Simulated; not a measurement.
# Sc2P2O8, PBE: a self-consistent calculation at fixed positions

Program: an electronic-structure code (development build), plane waves with its own PAW datasets. The cell is strained, with displaced atoms. It was generated, and needn't be a real material.

## Input

Lengths are in Å, energies in eV and positions fractional. Keys for the starting density, mixing and convergence are left out.

```yaml
crystal:
  lattice:
    - [-3.271589, 3.335281, 2.752126]
    - [3.408021, -3.325226, 2.895546]
    - [3.281146, 3.334783, -2.740715]
  atoms:
    - { symbol: Sc, position: [0.871148, 0.113114, 0.741687] }
    - { symbol: Sc, position: [0.121832, 0.878565, 0.247574] }
    - { symbol: P, position: [0.63293, 0.379397, 0.250534] }
    - { symbol: P, position: [0.375617, 0.627896, 0.749319] }
    - { symbol: O, position: [0.262306, 0.20563, 0.071173] }
    - { symbol: O, position: [0.204837, 0.630716, 0.926453] }
    - { symbol: O, position: [0.646012, 0.204118, 0.427722] }
    - { symbol: O, position: [0.215275, 0.267186, 0.575802] }
    - { symbol: O, position: [0.728167, 0.801693, 0.932815] }
    - { symbol: O, position: [0.797459, 0.721142, 0.415834] }
    - { symbol: O, position: [0.361824, 0.795521, 0.584464] }
    - { symbol: O, position: [0.790344, 0.365436, 0.061229] }
kpoints:
  mp_grid: { grid: [4, 4, 4], shift: [0.5, 0.5, 0.0] }
magnetization:
  spin_polarized: false
scf:
  occupations: { method: fermi_dirac }
  lower_state_search: "off"
hamiltonian:
  pseudopotentials: { kind: paw }
  xc: pbe
basis:
  ecutwfc: 420
```

## Result

- Free energy: -10336.4268 eV per cell, -861.3689 eV per atom (its zero depends on the PAW datasets)
- Energy extrapolated to zero smearing: -10336.4268 eV per cell
- Valence electrons: 80
- k-points at the start of the run: 32
- Spin: not polarised

Electrons near each atom are the smooth valence density's integral over a sphere (radii in Å: Sc 1.40, P 1.39, O 0.95). The spheres may overlap, only waves up to 11 Å⁻¹ are summed, and the values aren't ionic charges.

| Atom | Electrons |
|---|---|
| Sc 1 | 9.81 |
| Sc 2 | 9.82 |
| P 3 | 9.63 |
| P 4 | 10.04 |
| O 5 | 5.86 |
| O 6 | 5.98 |
| O 7 | 5.92 |
| O 8 | 5.86 |
| O 9 | 5.94 |
| O 10 | 5.96 |
| O 11 | 6.01 |
| O 12 | 5.98 |

Long-wave Fourier components of the smooth valence density, as the integral over the cell of the density times exp(-iG·r), in electrons:

| h k l | d, Å | Re | Im |
|---|---|---|---|
| 0 0 1 | 4.728 | 0.39 | 0.38 |
| 1 -1 0 | 4.715 | 0.84 | 0.00 |
| 0 1 0 | 4.416 | 5.41 | 0.17 |
| 1 0 0 | 4.315 | 5.19 | 0.38 |
| 0 1 -1 | 4.301 | -4.74 | 0.08 |
| 1 0 -1 | 4.215 | 3.54 | 0.69 |
| 1 -1 -1 | 3.342 | 24.4 | 1.05 |
| 1 -1 1 | 3.335 | -23.8 | -0.45 |
| 1 1 -1 | 2.821 | 0.05 | -0.54 |
| 0 1 1 | 2.692 | -3.83 | 0.69 |
| 1 -2 0 | 2.684 | 4.27 | 1.09 |
| 1 0 1 | 2.667 | 4.19 | -0.83 |
| 1 -2 1 | 2.656 | 2.08 | 0.96 |
| 2 -1 0 | 2.616 | 3.92 | -1.44 |

This state isn't known to be the ground state.
